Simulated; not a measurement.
# PrN, r2SCAN50: a self-consistent calculation at fixed positions

Program: an electronic-structure code (development build), plane waves with its own PAW datasets. The cell is a known structure type with other elements put in, at an estimated volume. It was generated, and needn't be a real material.

## Input

Lengths are in Å, energies in eV and positions fractional. Keys for the starting density, mixing and convergence are left out.

```yaml
crystal:
  lattice:
    - [0.0, 2.481087, 2.481087]
    - [2.481087, 0.0, 2.481087]
    - [2.481087, 2.481087, 0.0]
  atoms:
    - { symbol: Pr, position: [0.0, 0.0, 0.0], spin: 2.0 }
    - { symbol: "N", position: [0.5, 0.5, 0.5] }
kpoints:
  mp_grid: { grid: [6, 6, 6], shift: [0, 0, 0] }
magnetization:
  spin_polarized: true
scf:
  occupations: { method: fermi_dirac }
hamiltonian:
  pseudopotentials: { kind: paw }
  xc: r2scan50
basis:
  ecutwfc: 500
```

## Result

- Free energy: -7333.8438 eV per cell, -3666.9219 eV per atom (its zero depends on the PAW datasets)
- Energy extrapolated to zero smearing: -7333.8438 eV per cell
- Valence electrons: 18
- k-points at the start of the run: 16
- Spin: collinear
- Total spin moment of the cell: about 2.0 μB

Electrons near each atom are the smooth valence density's integral over a sphere (radii in Å: Pr 1.40, N 1.02). The spheres may overlap, only waves up to 11 Å⁻¹ are summed, and the values aren't ionic charges. The spin moments are the program's own, from other spheres that don't overlap.

| Atom | Electrons | Spin moment, μB |
|---|---|---|
| Pr 1 | 10.55 | 1.94 |
| N 2 | 4.97 | -0.07 |

Long-wave Fourier components of the smooth valence density, as its integral over the cell times exp(-iG·r), in electrons:

| h k l | d, Å | Re | Im |
|---|---|---|---|
| 0 0 1 | 2.865 | 1.80 | 0.00 |
| 0 1 0 | 2.865 | 1.80 | 0.00 |
| 1 0 0 | 2.865 | 1.80 | 0.00 |
| 1 1 1 | 2.865 | 1.80 | 0.00 |
| 0 1 1 | 2.481 | 7.09 | 0.00 |
| 1 0 1 | 2.481 | 7.13 | 0.00 |
| 1 1 0 | 2.481 | 7.13 | 0.00 |
| 0 1 -1 | 1.754 | 3.02 | 0.00 |
| 1 0 -1 | 1.754 | 2.93 | 0.00 |
| 1 1 2 | 1.754 | 2.93 | 0.00 |
| 1 2 1 | 1.754 | 2.93 | 0.00 |
| 1 -1 0 | 1.754 | 2.93 | 0.00 |
| 2 1 1 | 1.754 | 3.02 | 0.00 |
| 0 1 2 | 1.496 | -0.44 | 0.00 |

A later search on this cell and these settings reached a lower state, so the state above isn't the ground state. A hybrid can settle in a wrong state on a partly filled d or f shell, so these values are doubtful.
